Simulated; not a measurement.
# Sc2Au2Si2, r2SCAN: a self-consistent calculation at fixed positions

Program: an electronic-structure code (development build), plane waves with its own PAW datasets. The cell is a known structure type with other elements put in, at an estimated volume, with no exact symmetry. It was generated, and needn't be a real material.

## Input

Lengths are in Å, energies in eV and positions fractional. Keys for the starting density, mixing and convergence are left out.

```yaml
crystal:
  lattice:
    - [4.19535221, 0.04972513, 0.06213621]
    - [-2.05461259, 3.72451482, -0.08529869]
    - [0.10035944, -0.10114087, 6.5541938]
  atoms:
    - { symbol: Sc, position: [0.026437, 0.008351, 0.492187] }
    - { symbol: Au, position: [0.648147, 0.3141, 0.221333] }
    - { symbol: Au, position: [0.660863, 0.313699, 0.781794] }
    - { symbol: Sc, position: [0.003002, 0.978268, 0.005782] }
    - { symbol: Si, position: [0.341943, 0.707662, 0.301909] }
    - { symbol: Si, position: [0.342582, 0.664934, 0.702699] }
kpoints:
  mp_grid: { grid: [5, 5, 3], shift: [0.0, 0.0, 0.0] }
magnetization:
  spin_polarized: false
scf:
  occupations: { method: fermi_dirac }
  lower_state_search: "off"
hamiltonian:
  pseudopotentials: { kind: paw }
  xc: r2scan
basis:
  ecutwfc: 500
```

## Result

- Free energy: -31890.6654 eV per cell, -5315.1109 eV per atom (its zero depends on the PAW datasets)
- Energy extrapolated to zero smearing: -31890.6456 eV per cell
- Valence electrons: 68
- k-points at the start of the run: 38
- Spin: not polarised

Electrons near each atom are the smooth valence density's integral over a sphere (radii in Å: Sc 1.40, Au 1.40, Si 1.40). The spheres may overlap, only waves up to 11 Å⁻¹ are summed, and the values aren't ionic charges.

| Atom | Electrons |
|---|---|
| Sc 1 | 9.68 |
| Au 2 | 18.20 |
| Au 3 | 18.16 |
| Sc 4 | 9.55 |
| Si 5 | 3.68 |
| Si 6 | 3.57 |

Long-wave Fourier components of the smooth valence density, as the integral over the cell of the density times exp(-iG·r), in electrons:

| h k l | d, Å | Re | Im |
|---|---|---|---|
| 0 0 1 | 6.550 | 4.52 | -0.84 |
| 0 1 0 | 3.747 | 2.66 | -21.6 |
| 1 0 0 | 3.697 | -2.71 | 18.3 |
| 1 -1 0 | 3.622 | -2.02 | -22.0 |
| 0 1 -1 | 3.296 | -1.75 | -3.06 |
| 0 0 2 | 3.275 | -12.1 | 0.71 |
| 1 0 1 | 3.236 | -2.71 | 5.87 |
| 1 -1 1 | 3.227 | -2.98 | -6.01 |
| 0 1 1 | 3.211 | -1.48 | -4.69 |
| 1 0 -1 | 3.203 | -1.54 | 5.30 |
| 1 -1 -1 | 3.116 | -1.24 | -3.62 |
| 0 1 -2 | 2.504 | 17.5 | 16.1 |
| 1 -1 2 | 2.481 | 20.5 | 12.5 |
| 1 0 2 | 2.466 | 20.4 | -14.7 |

This state isn't known to be the ground state.
